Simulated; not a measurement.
# O4Bi2IEr, r2SCAN: a self-consistent calculation at fixed positions

Program: an electronic-structure code (development build), plane waves with its own PAW datasets. The cell matches entry 1521899 of the Crystallography Open Database, at 1.010 times its volume per atom.

## Input

Lengths are in Å, energies in eV and positions fractional. Keys for the starting density, mixing and convergence are left out.

```yaml
crystal:
  lattice:
    - [3.90246, 0.0, 0.0]
    - [0.0, 3.90246, 0.0]
    - [0.0, 0.0, 9.585588]
  atoms:
    - { symbol: O, position: [0.0, 0.5, 0.1395] }
    - { symbol: O, position: [0.5, 0.0, 0.1395] }
    - { symbol: O, position: [0.0, 0.5, 0.8605] }
    - { symbol: O, position: [0.5, 0.0, 0.8605] }
    - { symbol: Bi, position: [0.5, 0.5, 0.258] }
    - { symbol: Bi, position: [0.5, 0.5, 0.742] }
    - { symbol: I, position: [0.0, 0.0, 0.5] }
    - { symbol: Er, position: [0.0, 0.0, 0.0], spin: 3.0 }
kpoints:
  mp_grid: { grid: [5, 5, 2], shift: [0.0, 0.0, 0.0] }
magnetization:
  spin_polarized: true
scf:
  occupations: { method: cold, width: 0.0155 }
hamiltonian:
  pseudopotentials: { kind: paw }
  xc: r2scan
basis:
  ecutwfc: 500
```

## Result

- Free energy: -46730.2071 eV per cell, -5841.2759 eV per atom (its zero depends on the PAW datasets)
- Energy extrapolated to zero smearing: -46730.2071 eV per cell
- Valence electrons: 93
- k-points at the start of the run: 26 (the crystal's symmetry wasn't imposed)
- Spin: collinear
- Total spin moment of the cell: about 3.0 μB

Electrons near each atom are the smooth valence density's integral over a sphere (radii in Å: O 0.95, Bi 1.40, I 1.40, Er 1.40). The spheres may overlap, only waves up to 11 Å⁻¹ are summed, and the values aren't ionic charges. The spin moments are the program's own, from other spheres that don't overlap.

| Atom | Electrons | Spin moment, μB |
|---|---|---|
| O 1 | 5.72 | 0.00 |
| O 2 | 5.72 | 0.01 |
| O 3 | 5.72 | 0.00 |
| O 4 | 5.72 | 0.01 |
| Bi 5 | 12.67 | 0.00 |
| Bi 6 | 12.67 | 0.00 |
| I 7 | 15.15 | 0.00 |
| Er 8 | 19.86 | 2.95 |

Long-wave Fourier components of the smooth valence density, as its integral over the cell times exp(-iG·r), in electrons:

| h k l | d, Å | Re | Im |
|---|---|---|---|
| 0 0 1 | 9.586 | 18.4 | 0.00 |
| 0 0 2 | 4.793 | 5.55 | 0.00 |
| 0 1 0 | 3.902 | 9.35 | 0.00 |
| 1 0 0 | 3.902 | 9.35 | 0.00 |
| 0 1 1 | 3.614 | 5.39 | 0.00 |
| 0 1 -1 | 3.614 | 5.39 | 0.00 |
| 1 0 1 | 3.614 | 5.39 | 0.00 |
| 1 0 -1 | 3.614 | 5.39 | 0.00 |
| 0 0 3 | 3.195 | -9.61 | 0.00 |
| 0 1 2 | 3.026 | 40.4 | 0.00 |
| 0 1 -2 | 3.026 | 40.4 | 0.00 |
| 1 0 2 | 3.026 | 40.4 | 0.00 |
| 1 0 -2 | 3.026 | 40.4 | 0.00 |
| 1 1 0 | 2.760 | 20.0 | 0.00 |

This state isn't known to be the ground state. An open f shell has many self-consistent states, and a run often ends in a higher one.
